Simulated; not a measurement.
# Li2Nb2O6, PBE +U: a self-consistent calculation at fixed positions

Program: an electronic-structure code (development build), plane waves with its own PAW datasets. The cell matches entry 2101180 of the Crystallography Open Database, at 1.025 times its volume per atom.

## Input

Lengths are in Å, energies in eV and positions fractional. Keys for the starting density, mixing and convergence are left out.

```yaml
crystal:
  lattice:
    - [2.66820642, 1.54049089, 4.65406392]
    - [-2.66820642, 1.54049089, 4.65406392]
    - [0.0, -3.08098179, 4.65406392]
  atoms:
    - { symbol: Li, position: [0.25, 0.25, 0.25] }
    - { symbol: Li, position: [0.75, 0.75, 0.75] }
    - { symbol: Nb, position: [0.0, 0.0, 0.0] }
    - { symbol: Nb, position: [0.5, 0.5, 0.5] }
    - { symbol: O, position: [0.1431, 0.3568, 0.75] }
    - { symbol: O, position: [0.75, 0.1431, 0.3568] }
    - { symbol: O, position: [0.3568, 0.75, 0.1431] }
    - { symbol: O, position: [0.8569, 0.6432, 0.25] }
    - { symbol: O, position: [0.25, 0.8569, 0.6432] }
    - { symbol: O, position: [0.6432, 0.25, 0.8569] }
kpoints:
  mp_grid: { grid: [4, 4, 4], shift: [0.0, 0.0, 0.0] }
magnetization:
  spin_polarized: true
scf:
  occupations: { method: cold, width: 0.0865 }
hamiltonian:
  pseudopotentials: { kind: paw }
  xc: pbe
  hubbard:
    projectors: all-electron-ortho-atomic
    sites: [{ species: Nb, l: d, u_eff: 3.31 }]
basis:
  ecutwfc: 420
```

## Result

- Free energy: -12922.0968 eV per cell, -1292.2097 eV per atom (its zero depends on the PAW datasets)
- Energy extrapolated to zero smearing: -12922.0968 eV per cell
- Valence electrons: 68
- k-points at the start of the run: 14
- Spin: collinear, with every site's spin moment under 0.01 μB

Electrons near each atom are the smooth valence density's integral over a sphere (radii in Å: Li 1.40, Nb 1.40, O 0.95). The spheres may overlap, only waves up to 11 Å⁻¹ are summed, and the values aren't ionic charges.

| Atom | Electrons |
|---|---|
| Li 1 | 2.84 |
| Li 2 | 2.84 |
| Nb 3 | 11.73 |
| Nb 4 | 11.72 |
| O 5 | 5.75 |
| O 6 | 5.75 |
| O 7 | 5.75 |
| O 8 | 5.75 |
| O 9 | 5.75 |
| O 10 | 5.75 |

Long-wave Fourier components of the smooth valence density, as its integral over the cell times exp(-iG·r), in electrons:

| h k l | d, Å | Re | Im |
|---|---|---|---|
| 1 1 1 | 4.654 | 0.02 | 0.00 |
| 0 1 1 | 3.854 | 18.0 | 0.00 |
| 1 1 0 | 3.854 | 18.0 | 0.00 |
| 1 0 1 | 3.854 | 18.0 | 0.00 |
| 1 2 1 | 2.785 | 10.7 | 0.00 |
| 2 1 1 | 2.785 | 10.7 | 0.00 |
| 1 1 2 | 2.785 | 10.7 | 0.00 |
| 1 -1 0 | 2.668 | 3.74 | 0.00 |
| 0 1 -1 | 2.668 | 3.74 | 0.00 |
| 1 0 -1 | 2.668 | 3.74 | 0.00 |
| 2 2 2 | 2.327 | -15.7 | 0.00 |
| 1 2 0 | 2.315 | 16.2 | 0.00 |
| 0 1 2 | 2.315 | 16.2 | 0.00 |
| 0 2 1 | 2.315 | -16.2 | 0.00 |

This state isn't known to be the ground state.
